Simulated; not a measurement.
# Br6SiSr, PBE: a self-consistent calculation at fixed positions

Program: an electronic-structure code (development build), plane waves with its own PAW datasets. The cell is a known structure type with other elements put in, at an estimated volume. It was generated, and needn't be a real material.

## Input

Lengths are in Å, energies in eV and positions fractional. Keys for the starting density, mixing and convergence are left out.

```yaml
crystal:
  lattice:
    - [4.523829, 2.611839, 2.942886]
    - [-4.523829, 2.611839, 2.942886]
    - [0.0, -5.223666, 2.942886]
  atoms:
    - { symbol: Br, position: [0.2515, 0.9227, 0.2515] }
    - { symbol: Br, position: [0.2515, 0.2515, 0.9227] }
    - { symbol: Br, position: [0.9227, 0.2515, 0.2515] }
    - { symbol: Br, position: [0.7485, 0.0773, 0.7485] }
    - { symbol: Br, position: [0.0773, 0.7485, 0.7485] }
    - { symbol: Br, position: [0.7485, 0.7485, 0.0773] }
    - { symbol: Si, position: [0.0, 0.0, 0.0] }
    - { symbol: Sr, position: [0.5, 0.5, 0.5] }
kpoints:
  mp_grid: { grid: [3, 3, 3], shift: [0.0, 0.0, 0.0] }
magnetization:
  spin_polarized: false
scf:
  occupations: { method: fermi_dirac, width: 0.101 }
  lower_state_search: "off"
hamiltonian:
  pseudopotentials: { kind: paw }
  xc: pbe
basis:
  ecutwfc: 420
```

## Result

- Free energy: -20882.8775 eV per cell, -2610.3597 eV per atom (its zero depends on the PAW datasets)
- Energy extrapolated to zero smearing: -20882.8775 eV per cell
- Valence electrons: 56
- k-points at the start of the run: 6
- Spin: not polarised

Electrons near each atom are the smooth valence density's integral over a sphere (radii in Å: Br 1.40, Si 1.40, Sr 1.40). The spheres may overlap, only waves up to 11 Å⁻¹ are summed, and the values aren't ionic charges.

| Atom | Electrons |
|---|---|
| Br 1 | 6.36 |
| Br 2 | 6.36 |
| Br 3 | 6.36 |
| Br 4 | 6.36 |
| Br 5 | 6.36 |
| Br 6 | 6.36 |
| Si 7 | 5.39 |
| Sr 8 | 7.85 |

Long-wave Fourier components of the smooth valence density, as its integral over the cell times exp(-iG·r), in electrons:

| h k l | d, Å | Re | Im |
|---|---|---|---|
| 0 0 1 | 5.860 | 4.94 | 0.00 |
| 0 1 0 | 5.860 | 4.94 | 0.00 |
| 1 0 0 | 5.860 | 4.94 | 0.00 |
| 0 1 -1 | 4.524 | 9.03 | 0.00 |
| 1 0 -1 | 4.524 | 9.03 | 0.00 |
| 1 -1 0 | 4.524 | 9.03 | 0.00 |
| 0 1 1 | 3.846 | 6.67 | 0.00 |
| 1 0 1 | 3.846 | 6.67 | 0.00 |
| 1 1 0 | 3.846 | 6.67 | 0.00 |
| 1 1 -1 | 3.581 | 2.65 | 0.00 |
| 1 -1 1 | 3.581 | 2.65 | 0.00 |
| 1 -1 -1 | 3.581 | 2.65 | 0.00 |
| 1 1 1 | 2.943 | -18.4 | 0.00 |
| 0 0 2 | 2.930 | -2.54 | 0.00 |

This state isn't known to be the ground state.
